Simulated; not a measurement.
# Ag4Ge4Ca2, PBE: a self-consistent calculation at fixed positions

Program: an electronic-structure code (development build), plane waves with its own PAW datasets. The cell is strained, with displaced atoms. It was generated, and needn't be a real material.

## Input

Lengths are in Å, energies in eV and positions fractional. Keys for the starting density, mixing and convergence are left out.

```yaml
crystal:
  lattice:
    - [-2.208467, 1.995535, 5.531968]
    - [4.438694, -0.008871, 0.012134]
    - [-0.017742, 8.583592, -0.245298]
  atoms:
    - { symbol: Ag, position: [0.512375, 0.265007, 0.621512] }
    - { symbol: Ag, position: [0.5087, 0.267041, 0.130505] }
    - { symbol: Ag, position: [0.504272, 0.757975, 0.862506] }
    - { symbol: Ag, position: [0.501065, 0.755804, 0.37975] }
    - { symbol: Ge, position: [0.757139, 0.387168, 0.31219] }
    - { symbol: Ge, position: [0.774113, 0.386563, 0.804802] }
    - { symbol: Ge, position: [0.22076, 0.601805, 0.198868] }
    - { symbol: Ge, position: [0.206834, 0.604043, 0.691731] }
    - { symbol: Ca, position: [0.014733, 0.997245, 0.997988] }
    - { symbol: Ca, position: [0.996222, 0.019695, 0.490636] }
kpoints:
  mp_grid: { grid: [3, 4, 3], shift: [0.5, 0.5, 0.5] }
magnetization:
  spin_polarized: false
scf:
  occupations: { method: fermi_dirac }
  lower_state_search: "off"
hamiltonian:
  pseudopotentials: { kind: paw }
  xc: pbe
basis:
  ecutwfc: 420
```

## Result

- Free energy: -51178.6461 eV per cell, -5117.8646 eV per atom (its zero depends on the PAW datasets)
- Energy extrapolated to zero smearing: -51178.5869 eV per cell
- Valence electrons: 152
- k-points at the start of the run: 18
- Spin: not polarised

Electrons near each atom are the smooth valence density's integral over a sphere (radii in Å: Ag 1.40, Ge 1.40, Ca 1.40). The spheres may overlap, only waves up to 11 Å⁻¹ are summed, and the values aren't ionic charges.

| Atom | Electrons |
|---|---|
| Ag 1 | 18.14 |
| Ag 2 | 18.12 |
| Ag 3 | 18.09 |
| Ag 4 | 18.18 |
| Ge 5 | 13.04 |
| Ge 6 | 13.00 |
| Ge 7 | 12.90 |
| Ge 8 | 12.95 |
| Ca 9 | 8.35 |
| Ca 10 | 8.38 |

Long-wave Fourier components of the smooth valence density, as its integral over the cell times exp(-iG·r), in electrons:

| h k l | d, Å | Re | Im |
|---|---|---|---|
| 0 0 1 | 8.160 | -3.23 | 0.23 |
| 1 0 0 | 5.593 | -42.6 | 2.72 |
| 1 0 1 | 5.476 | 0.90 | 0.05 |
| 0 1 0 | 4.133 | -23.0 | -1.73 |
| 1 -1 0 | 4.118 | -19.5 | -0.80 |
| 0 0 2 | 4.080 | -22.0 | 1.64 |
| 1 0 -1 | 4.061 | 2.57 | -2.20 |
| 1 0 2 | 3.930 | -17.1 | -0.89 |
| 1 -1 1 | 3.868 | -0.28 | -3.76 |
| 0 1 1 | 3.862 | -0.81 | 0.57 |
| 0 1 -1 | 3.534 | 2.25 | 0.17 |
| 1 -1 -1 | 3.511 | 2.39 | 0.48 |
| 1 -1 2 | 3.089 | -1.05 | -1.13 |
| 0 1 2 | 3.078 | -0.65 | 3.31 |

This state isn't known to be the ground state.
